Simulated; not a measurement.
# H2Te2O8, PBE: a self-consistent calculation at fixed positions

Program: an electronic-structure code (development build), plane waves with its own PAW datasets. The cell is a known structure type with other elements put in, at an estimated volume. It was generated, and needn't be a real material.

## Input

Lengths are in Å, energies in eV and positions fractional. Keys for the starting density, mixing and convergence are left out.

```yaml
crystal:
  lattice:
    - [0.0, 5.224723, 0.0]
    - [5.224723, 0.0, 0.0]
    - [2.612362, 2.612362, -5.765288]
  atoms:
    - { symbol: H, position: [0.375, 0.125, 0.75] }
    - { symbol: H, position: [0.625, 0.875, 0.25] }
    - { symbol: Te, position: [0.875, 0.625, 0.75] }
    - { symbol: Te, position: [0.125, 0.375, 0.25] }
    - { symbol: O, position: [0.2206, 0.346, 0.5866] }
    - { symbol: O, position: [0.846, 0.1928, 0.0866] }
    - { symbol: O, position: [0.6928, 0.0674, 0.5866] }
    - { symbol: O, position: [0.5674, 0.7206, 0.0866] }
    - { symbol: O, position: [0.7794, 0.654, 0.4134] }
    - { symbol: O, position: [0.154, 0.8072, 0.9134] }
    - { symbol: O, position: [0.3072, 0.9326, 0.4134] }
    - { symbol: O, position: [0.4326, 0.2794, 0.9134] }
kpoints:
  mp_grid: { grid: [4, 4, 3], shift: [0.5, 0.5, 0.0] }
magnetization:
  spin_polarized: false
scf:
  occupations: { method: fermi_dirac, width: 0.0404 }
  lower_state_search: "off"
hamiltonian:
  pseudopotentials: { kind: paw }
  xc: pbe
basis:
  ecutwfc: 420
```

## Result

- Free energy: -18503.5539 eV per cell, -1541.9628 eV per atom (its zero depends on the PAW datasets)
- Energy extrapolated to zero smearing: -18503.5040 eV per cell
- Valence electrons: 82
- k-points at the start of the run: 24
- Spin: not polarised

Electrons near each atom are the smooth valence density's integral over a sphere (radii in Å: H 0.66, Te 1.40, O 0.95). The spheres may overlap, only waves up to 11 Å⁻¹ are summed, and the values aren't ionic charges.

| Atom | Electrons |
|---|---|
| H 1 | 0.37 |
| H 2 | 0.37 |
| Te 3 | 13.43 |
| Te 4 | 13.43 |
| O 5 | 5.29 |
| O 6 | 5.29 |
| O 7 | 5.29 |
| O 8 | 5.29 |
| O 9 | 5.29 |
| O 10 | 5.29 |
| O 11 | 5.29 |
| O 12 | 5.29 |

Long-wave Fourier components of the smooth valence density, as its integral over the cell times exp(-iG·r), in electrons:

| h k l | d, Å | Re | Im |
|---|---|---|---|
| 0 1 0 | 4.759 | -10.7 | 0.00 |
| 0 1 1 | 4.759 | -10.7 | 0.00 |
| 1 0 0 | 4.759 | 10.7 | 0.00 |
| 1 0 1 | 4.759 | -10.7 | 0.00 |
| 1 1 0 | 3.111 | -20.7 | 0.00 |
| 1 1 2 | 3.111 | 20.7 | 0.00 |
| 1 -1 1 | 3.111 | 20.7 | 0.00 |
| 1 -1 -1 | 3.111 | -20.7 | 0.00 |
| 0 1 2 | 3.096 | 5.39 | 0.00 |
| 0 1 -1 | 3.096 | 5.39 | 0.00 |
| 1 0 2 | 3.096 | -5.39 | 0.00 |
| 1 0 -1 | 3.096 | 5.39 | 0.00 |
| 0 0 2 | 2.883 | -2.77 | 0.00 |
| 0 2 1 | 2.612 | -1.19 | 0.00 |

This state isn't known to be the ground state.
